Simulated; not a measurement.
# ZnFeGaCuS4, PBE +U with spin-orbit coupling: a self-consistent calculation at fixed positions

Program: an electronic-structure code (development build), plane waves with its own PAW datasets. The cell is a crystal's, with a point defect. It was generated, and needn't be a real material.

## Input

Lengths are in Å, energies in eV and positions fractional. Keys for the starting density, mixing and convergence are left out.

```yaml
crystal:
  lattice:
    - [0.086873, 5.267031, -0.109639]
    - [5.39878, 0.086873, 0.021197]
    - [2.721902, 2.785182, -5.178257]
  atoms:
    - { symbol: Zn, position: [0.749347, 0.241788, 0.507655] }
    - { symbol: Fe, position: [0.255706, 0.753594, 0.497102], spin: 4, spin_axis: [0.4201, 0.42986, -0.79921] }
    - { symbol: Ga, position: [0.009978, 0.999067, 0.997812] }
    - { symbol: Cu, position: [0.494569, 0.498975, 0.004414], spin: 1, spin_axis: [0.4201, 0.42986, -0.79921] }
    - { symbol: S, position: [0.636738, 0.623346, 0.253052] }
    - { symbol: S, position: [0.372738, 0.88146, 0.752639] }
    - { symbol: S, position: [0.126138, 0.121012, 0.261029] }
    - { symbol: S, position: [0.885527, 0.367525, 0.750193] }
kpoints:
  mp_grid: { grid: [4, 4, 4], shift: [0.0, 0.5, 0.5] }
magnetization:
  noncollinear: true
  spin_orbit: true
scf:
  occupations: { method: fermi_dirac }
hamiltonian:
  pseudopotentials: { kind: paw_fr }
  xc: pbe
  hubbard:
    projectors: all-electron-ortho-atomic
    sites:
      - { species: Cu, l: d, u_eff: 3.68 }
      - { species: Fe, l: d, u_eff: 2.48 }
basis:
  ecutwfc: 420
```

## Result

- Free energy: -21819.3580 eV per cell, -2727.4197 eV per atom (its zero depends on the PAW datasets)
- Energy extrapolated to zero smearing: -21819.3575 eV per cell
- Valence electrons: 84
- k-points at the start of the run: 64
- Spin: spinor wavefunctions
- Total spin moment of the cell: about (4.0, -0.6, 0.0) μB

Electrons near each atom are the smooth valence density's integral over a sphere (radii in Å: Zn 1.40, Fe 1.40, Ga 1.40, Cu 1.40, S 1.32). The spheres may overlap, only waves up to 11 Å⁻¹ are summed, and the values aren't ionic charges. The spin moments are the program's own, under a smooth weight round each atom that overlaps its neighbours', so an atom can show some of a neighbour's spin and they needn't add up to the total.

| Atom | Electrons | Spin moment (x, y, z), μB |
|---|---|---|
| Zn 1 | 11.73 | 0.03, 0.00, 0.00 |
| Fe 2 | 15.65 | 3.14, -0.46, -0.03 |
| Ga 3 | 12.45 | 0.03, -0.01, 0.00 |
| Cu 4 | 18.77 | 0.06, -0.01, 0.00 |
| S 5 | 5.56 | 0.11, -0.01, 0.00 |
| S 6 | 5.62 | 0.08, -0.01, 0.00 |
| S 7 | 5.59 | 0.10, -0.01, 0.00 |
| S 8 | 5.53 | 0.09, -0.01, 0.00 |

Eigenvalues of the Hubbard occupation matrices (spin and orbital together):

- Fe 2 3d: 0.07 0.11 0.18 0.20 0.96 0.98 0.98 0.99 0.99 0.99
- Cu 4 3d: 0.97 0.98 0.98 0.98 0.99 0.99 0.99 0.99 0.99 0.99

Long-wave Fourier components of the smooth valence density, as its integral over the cell times exp(-iG·r), in electrons:

| h k l | d, Å | Re | Im |
|---|---|---|---|
| 0 0 1 | 5.130 | 3.70 | -0.07 |
| 0 1 0 | 4.794 | -4.90 | 3.28 |
| 1 0 1 | 4.764 | -6.01 | 3.03 |
| 0 1 1 | 4.758 | -5.92 | -2.53 |
| 1 0 0 | 4.604 | -6.10 | -4.77 |
| 1 1 1 | 3.831 | 3.96 | 0.47 |
| 1 -1 0 | 3.707 | 3.92 | 0.16 |
| 1 1 2 | 3.106 | 45.0 | 10.1 |
| 1 -1 1 | 3.057 | 43.0 | -12.2 |
| 1 1 0 | 3.034 | 43.3 | -10.9 |
| 1 -1 -1 | 2.955 | 43.1 | 10.0 |
| 1 0 2 | 2.924 | -4.83 | -2.73 |
| 0 1 -1 | 2.901 | -7.09 | -3.51 |
| 0 1 2 | 2.877 | -6.13 | 4.23 |

This state isn't known to be the ground state.
